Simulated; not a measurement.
# MgN2Bi2, r2SCAN: a self-consistent calculation at fixed positions

Program: an electronic-structure code (development build), plane waves with its own PAW datasets. The cell is a known structure type with other elements put in, at an estimated volume. It was generated, and needn't be a real material.

## Input

Lengths are in Å, energies in eV and positions fractional. Keys for the starting density, mixing and convergence are left out.

```yaml
crystal:
  lattice:
    - [1.875502, 3.248458, 0.0]
    - [-1.875502, 3.248458, 0.0]
    - [0.0, 0.0, 6.457924]
  atoms:
    - { symbol: Mg, position: [0.0, 0.0, 0.0] }
    - { symbol: "N", position: [0.33333, 0.33334, 0.2759] }
    - { symbol: "N", position: [0.66667, 0.66666, 0.7241] }
    - { symbol: Bi, position: [0.33333, 0.33334, 0.622] }
    - { symbol: Bi, position: [0.66667, 0.66666, 0.378] }
kpoints:
  mp_grid: { grid: [6, 6, 3], shift: [0.0, 0.0, 0.5] }
magnetization:
  spin_polarized: false
scf:
  occupations: { method: fermi_dirac, width: 0.0599 }
  lower_state_search: "off"
hamiltonian:
  pseudopotentials: { kind: paw }
  xc: r2scan
basis:
  ecutwfc: 500
```

## Result

- Free energy: -27508.3631 eV per cell, -5501.6726 eV per atom (its zero depends on the PAW datasets)
- Energy extrapolated to zero smearing: -27508.3569 eV per cell
- Valence electrons: 50
- k-points at the start of the run: 17
- Spin: not polarised

Electrons near each atom are the smooth valence density's integral over a sphere (radii in Å: Mg 1.40, N 1.02, Bi 1.40). The spheres may overlap, only waves up to 11 Å⁻¹ are summed, and the values aren't ionic charges.

| Atom | Electrons |
|---|---|
| Mg 1 | 8.70 |
| N 2 | 4.89 |
| N 3 | 4.89 |
| Bi 4 | 13.36 |
| Bi 5 | 13.36 |

Long-wave Fourier components of the smooth valence density, as its integral over the cell times exp(-iG·r), in electrons:

| h k l | d, Å | Re | Im |
|---|---|---|---|
| 0 0 1 | 6.458 | -10.9 | 0.00 |
| 0 1 0 | 3.248 | -4.99 | 0.00 |
| 1 0 0 | 3.248 | -4.99 | 0.00 |
| 1 1 0 | 3.248 | -4.99 | 0.00 |
| 0 0 2 | 3.229 | 1.04 | 0.00 |
| 0 1 1 | 2.902 | 16.3 | 0.00 |
| 0 1 -1 | 2.902 | 9.58 | 0.00 |
| 1 0 1 | 2.902 | 16.3 | 0.00 |
| 1 0 -1 | 2.902 | 9.58 | 0.00 |
| 1 1 1 | 2.902 | 9.58 | 0.00 |
| 1 1 -1 | 2.902 | 16.3 | 0.00 |
| 0 1 2 | 2.290 | 0.15 | 0.00 |
| 0 1 -2 | 2.290 | 16.6 | 0.00 |
| 1 0 2 | 2.290 | 0.15 | 0.00 |

This state isn't known to be the ground state.
